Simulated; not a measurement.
# In2Si2O7, r2SCAN: a self-consistent calculation at fixed positions

Program: an electronic-structure code (development build), plane waves with its own PAW datasets. The cell is a slab in vacuum. It was generated, and needn't be a real material.

## Input

Lengths are in Å, energies in eV and positions fractional. Keys for the starting density, mixing and convergence are left out.

```yaml
crystal:
  lattice:
    - [5.576081, 0.0, 0.0]
    - [-1.263025, 5.30799, 0.0]
    - [0.0, 0.0, 12.029734]
  atoms:
    - { symbol: In, position: [0.420555, 0.855551, 0.333461] }
    - { symbol: In, position: [0.79036, 0.485661, 0.335428] }
    - { symbol: Si, position: [0.29282, 0.298074, 0.182066] }
    - { symbol: Si, position: [0.814066, 0.827906, 0.111593] }
    - { symbol: O, position: [0.051983, 0.074502, 0.158766] }
    - { symbol: O, position: [0.389652, 0.412436, 0.066758] }
    - { symbol: O, position: [0.679823, 0.719394, 0.228467] }
    - { symbol: O, position: [0.497609, 0.188359, 0.251294] }
    - { symbol: O, position: [0.955753, 0.613602, 0.047689] }
    - { symbol: O, position: [0.603828, 0.92882, 0.045694] }
    - { symbol: O, position: [0.16171, 0.517262, 0.257274] }
kpoints:
  mp_grid: { grid: [4, 4, 1], shift: [0.5, 0.0, 0.0] }
magnetization:
  spin_polarized: false
scf:
  occupations: { method: fermi_dirac }
  lower_state_search: "off"
hamiltonian:
  pseudopotentials: { kind: paw }
  xc: r2scan
basis:
  ecutwfc: 500
```

## Result

- Free energy: -16477.5064 eV per cell, -1497.9551 eV per atom (its zero depends on the PAW datasets)
- Energy extrapolated to zero smearing: -16477.3244 eV per cell
- Valence electrons: 76
- k-points at the start of the run: 8
- Spin: not polarised

Electrons near each atom are the smooth valence density's integral over a sphere (radii in Å: In 1.40, Si 1.40, O 0.95). The spheres may overlap, only waves up to 11 Å⁻¹ are summed, and the values aren't ionic charges.

| Atom | Electrons |
|---|---|
| In 1 | 11.43 |
| In 2 | 11.44 |
| Si 3 | 6.92 |
| Si 4 | 6.30 |
| O 5 | 5.90 |
| O 6 | 5.63 |
| O 7 | 5.91 |
| O 8 | 5.86 |
| O 9 | 5.46 |
| O 10 | 5.58 |
| O 11 | 5.69 |

Long-wave Fourier components of the smooth valence density, as its integral over the cell times exp(-iG·r), in electrons:

| h k l | d, Å | Re | Im |
|---|---|---|---|
| 0 0 1 | 12.030 | 12.5 | -55.3 |
| 0 0 2 | 6.015 | -17.7 | -2.03 |
| 1 0 0 | 5.425 | -9.48 | 4.77 |
| 0 1 0 | 5.308 | -7.14 | 8.62 |
| 1 0 1 | 4.945 | 5.24 | 6.78 |
| 1 0 -1 | 4.945 | 0.72 | -8.08 |
| 0 1 1 | 4.856 | 6.63 | 4.70 |
| 0 1 -1 | 4.856 | -2.92 | -5.78 |
| 1 -1 0 | 4.327 | -3.14 | -2.54 |
| 1 -1 1 | 4.072 | 8.48 | 6.62 |
| 1 -1 -1 | 4.072 | 13.7 | 1.65 |
| 1 0 2 | 4.028 | 0.24 | -5.23 |
| 1 0 -2 | 4.028 | 7.29 | 8.14 |
| 0 0 3 | 4.010 | 17.7 | 0.12 |

This state isn't known to be the ground state.
